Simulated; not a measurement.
# S4Na2Cr2, PBE with spin-orbit coupling: a self-consistent calculation at fixed positions

Program: an electronic-structure code (development build), plane waves with its own PAW datasets. The cell matches entry 1539842 of the Crystallography Open Database, at 1.030 times its volume per atom.

## Input

Lengths are in Å, energies in eV and positions fractional. Keys for the starting density, mixing and convergence are left out.

```yaml
crystal:
  lattice:
    - [1.77231225, 1.02324523, 6.58767957]
    - [-1.77231225, 1.02324523, 6.58767957]
    - [0.0, -4.09298093, 13.17535914]
  atoms:
    - { symbol: S, position: [0.264, 0.264, 0.132] }
    - { symbol: S, position: [0.264, 0.264, 0.632] }
    - { symbol: S, position: [0.736, 0.736, 0.368] }
    - { symbol: S, position: [0.736, 0.736, 0.868] }
    - { symbol: Na, position: [0.5, 0.5, 0.25] }
    - { symbol: Na, position: [0.5, 0.5, 0.75] }
    - { symbol: Cr, position: [0.0, 0.0, 0.0], spin: 3, spin_axis: [0.0, -0.29667, 0.95498] }
    - { symbol: Cr, position: [0.0, 0.0, 0.5], spin: -3, spin_axis: [0.0, -0.29667, 0.95498] }
kpoints:
  mp_grid: { grid: [6, 6, 3], shift: [0.0, 0.0, 0.5] }
magnetization:
  noncollinear: true
  spin_orbit: true
scf:
  occupations: { method: fermi_dirac }
hamiltonian:
  pseudopotentials: { kind: paw_fr }
  xc: pbe
basis:
  ecutwfc: 420
```

## Result

- Free energy: -13344.4333 eV per cell, -1668.0542 eV per atom (its zero depends on the PAW datasets)
- Energy extrapolated to zero smearing: -13344.4326 eV per cell
- Valence electrons: 70
- k-points at the start of the run: 34
- Spin: spinor wavefunctions
- Total spin moment of the cell: about (0.0, 0.0, 0.0) μB

Electrons near each atom are the smooth valence density's integral over a sphere (radii in Å: S 1.32, Na 1.40, Cr 1.40). The spheres may overlap, only waves up to 11 Å⁻¹ are summed, and the values aren't ionic charges. The spin moments are the program's own, under a smooth weight round each atom that overlaps its neighbours', so an atom can show some of a neighbour's spin and they needn't add up to the total.

| Atom | Electrons | Spin moment (x, y, z), μB |
|---|---|---|
| S 1 | 5.40 | 0.00, 0.00, 0.00 |
| S 2 | 5.40 | 0.00, 0.00, 0.00 |
| S 3 | 5.40 | 0.00, 0.00, 0.00 |
| S 4 | 5.40 | 0.00, 0.00, 0.00 |
| Na 5 | 8.33 | 0.00, 0.00, 0.00 |
| Na 6 | 8.33 | 0.00, 0.00, 0.00 |
| Cr 7 | 13.24 | 0.00, -0.77, 2.46 |
| Cr 8 | 13.24 | 0.00, 0.77, -2.46 |

Long-wave Fourier components of the smooth valence density, as its integral over the cell times exp(-iG·r), in electrons:

| h k l | d, Å | Re | Im |
|---|---|---|---|
| 1 1 2 | 6.588 | 14.2 | 0.00 |
| 2 2 4 | 3.294 | 22.8 | 0.00 |
| 0 0 2 | 3.033 | 4.51 | 0.00 |
| 0 1 0 | 3.033 | 4.49 | 0.00 |
| 1 0 0 | 3.033 | 4.49 | 0.00 |
| 1 1 0 | 2.932 | 21.5 | 0.00 |
| 0 1 2 | 2.932 | 21.5 | 0.00 |
| 1 0 2 | 2.932 | 21.5 | 0.00 |
| 1 1 4 | 2.607 | 36.8 | 0.00 |
| 1 2 2 | 2.607 | 36.8 | 0.00 |
| 2 1 2 | 2.607 | 36.8 | 0.00 |
| 2 2 2 | 2.424 | 1.11 | 0.00 |
| 1 2 4 | 2.424 | 1.08 | 0.00 |
| 2 1 4 | 2.424 | 1.08 | 0.00 |

This state isn't known to be the ground state.
